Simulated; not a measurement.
# O2Se2La2Cu2, a composed functional: a self-consistent calculation at fixed positions

Program: an electronic-structure code (development build), plane waves with its own PAW datasets. The cell is a known structure type with other elements put in, then strained and with its atoms displaced. It was generated, and needn't be a real material.

## Input

Lengths are in Å, energies in eV and positions fractional. Keys for the starting density, mixing and convergence are left out.

```yaml
crystal:
  lattice:
    - [3.947038, -0.002703, -0.001224]
    - [-0.002703, 3.955262, -0.002326]
    - [-0.002609, -0.004957, 8.455653]
  atoms:
    - { symbol: O, position: [0.27621, 0.761508, 0.995957] }
    - { symbol: O, position: [0.74996, 0.264823, 0.004092] }
    - { symbol: Se, position: [0.232587, 0.235892, 0.655033] }
    - { symbol: Se, position: [0.774454, 0.772256, 0.339379] }
    - { symbol: La, position: [0.211337, 0.236486, 0.158275] }
    - { symbol: La, position: [0.744688, 0.781556, 0.841774] }
    - { symbol: Cu, position: [0.200885, 0.759447, 0.494496] }
    - { symbol: Cu, position: [0.767401, 0.258272, 0.499812] }
kpoints:
  mp_grid: { grid: [3, 3, 1], shift: [0, 0, 0] }
magnetization:
  spin_polarized: false
scf:
  occupations: { method: fermi_dirac }
hamiltonian:
  pseudopotentials: { kind: paw }
  xc: { exchange: pbe, correlation: pbe, exx: { coeff: 0.112 } }
basis:
  ecutwfc: 420
```

## Result

The hybrid ran on the mesh above. Its free energy and density were then corrected to a 5×5×2 mesh, by adding the change that a PBE run showed between the two meshes.

- Free energy: -37836.9297 eV per cell, -4729.6162 eV per atom (its zero depends on the PAW datasets)
- Valence electrons: 104
- k-points at the start of the run: 5
- Spin: not polarised

Electrons near each atom are the smooth valence density's integral over a sphere (radii in Å: O 0.95, Se 1.40, La 1.40, Cu 1.40). The spheres may overlap, only waves up to 11 Å⁻¹ are summed, and the values aren't ionic charges.

| Atom | Electrons |
|---|---|
| O 1 | 5.72 |
| O 2 | 5.72 |
| Se 3 | 15.41 |
| Se 4 | 15.51 |
| La 5 | 8.31 |
| La 6 | 8.30 |
| Cu 7 | 19.09 |
| Cu 8 | 18.98 |

Long-wave Fourier components of the smooth valence density, as its integral over the cell times exp(-iG·r), in electrons:

| h k l | d, Å | Re | Im |
|---|---|---|---|
| 0 0 1 | 8.456 | -31.0 | -0.95 |
| 0 0 2 | 4.228 | 28.0 | 0.81 |
| 0 1 0 | 3.955 | 4.58 | -0.17 |
| 1 0 0 | 3.947 | 10.4 | 0.83 |
| 0 1 -1 | 3.584 | -12.6 | 0.43 |
| 0 1 1 | 3.581 | 10.8 | 0.32 |
| 1 0 -1 | 3.577 | -19.6 | 1.75 |
| 1 0 1 | 3.576 | 2.75 | -2.00 |
| 0 1 -2 | 2.890 | 26.2 | -1.61 |
| 0 1 2 | 2.887 | -29.0 | 0.28 |
| 1 0 -2 | 2.886 | 28.4 | 0.27 |
| 1 0 2 | 2.884 | -20.9 | -0.28 |
| 0 0 3 | 2.818 | -6.05 | -0.43 |
| 1 -1 0 | 2.796 | -8.15 | -2.85 |

This state isn't known to be the ground state.
